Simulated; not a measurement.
# BrCl2, a composed functional: a self-consistent calculation at fixed positions

Program: an electronic-structure code (development build), plane waves with its own PAW datasets. The cell is a known structure type with other elements put in, at an estimated volume. It was generated, and needn't be a real material.

## Input

Lengths are in Å, energies in eV and positions fractional. Keys for the starting density, mixing and convergence are left out.

```yaml
crystal:
  lattice:
    - [4.088799, 0.0, 0.0]
    - [-2.044399, 3.541007, 0.0]
    - [0.0, 0.0, 6.039664]
  atoms:
    - { symbol: Br, position: [0.0, 0.0, 0.0] }
    - { symbol: Cl, position: [0.3333, 0.6667, 0.2] }
    - { symbol: Cl, position: [0.6667, 0.3333, 0.8] }
kpoints:
  mp_grid: { grid: [5, 5, 3], shift: [0.0, 0.0, 0.0] }
magnetization:
  spin_polarized: false
scf:
  occupations: { method: fermi_dirac }
  lower_state_search: "off"
hamiltonian:
  pseudopotentials: { kind: paw }
  xc: { exchange: r2scan, correlation: pbe }
basis:
  ecutwfc: 500
```

## Result

- Free energy: -4957.2095 eV per cell, -1652.4032 eV per atom (its zero depends on the PAW datasets)
- Energy extrapolated to zero smearing: -4957.1578 eV per cell
- Valence electrons: 21
- k-points at the start of the run: 24
- Spin: not polarised

Electrons near each atom are the smooth valence density's integral over a sphere (radii in Å: Br 1.40, Cl 1.28). The spheres may overlap, only waves up to 11 Å⁻¹ are summed, and the values aren't ionic charges.

| Atom | Electrons |
|---|---|
| Br 1 | 5.83 |
| Cl 2 | 6.10 |
| Cl 3 | 6.10 |

Long-wave Fourier components of the smooth valence density, as its integral over the cell times exp(-iG·r), in electrons:

| h k l | d, Å | Re | Im |
|---|---|---|---|
| 0 0 1 | 6.040 | 9.03 | 0.00 |
| 0 1 0 | 3.541 | -0.71 | 0.00 |
| 1 0 0 | 3.541 | -0.71 | 0.00 |
| 1 -1 0 | 3.541 | -0.71 | 0.00 |
| 1 0 1 | 3.055 | -4.14 | 0.00 |
| 1 0 -1 | 3.055 | 7.54 | 0.00 |
| 0 1 1 | 3.055 | 7.54 | 0.00 |
| 0 1 -1 | 3.055 | -4.14 | 0.00 |
| 1 -1 1 | 3.055 | 7.54 | 0.00 |
| 1 -1 -1 | 3.055 | -4.14 | 0.00 |
| 0 0 2 | 3.020 | -2.89 | 0.00 |
| 0 1 2 | 2.298 | 5.14 | 0.00 |
| 0 1 -2 | 2.298 | 0.84 | 0.00 |
| 1 0 2 | 2.298 | 0.84 | 0.00 |

This state isn't known to be the ground state.
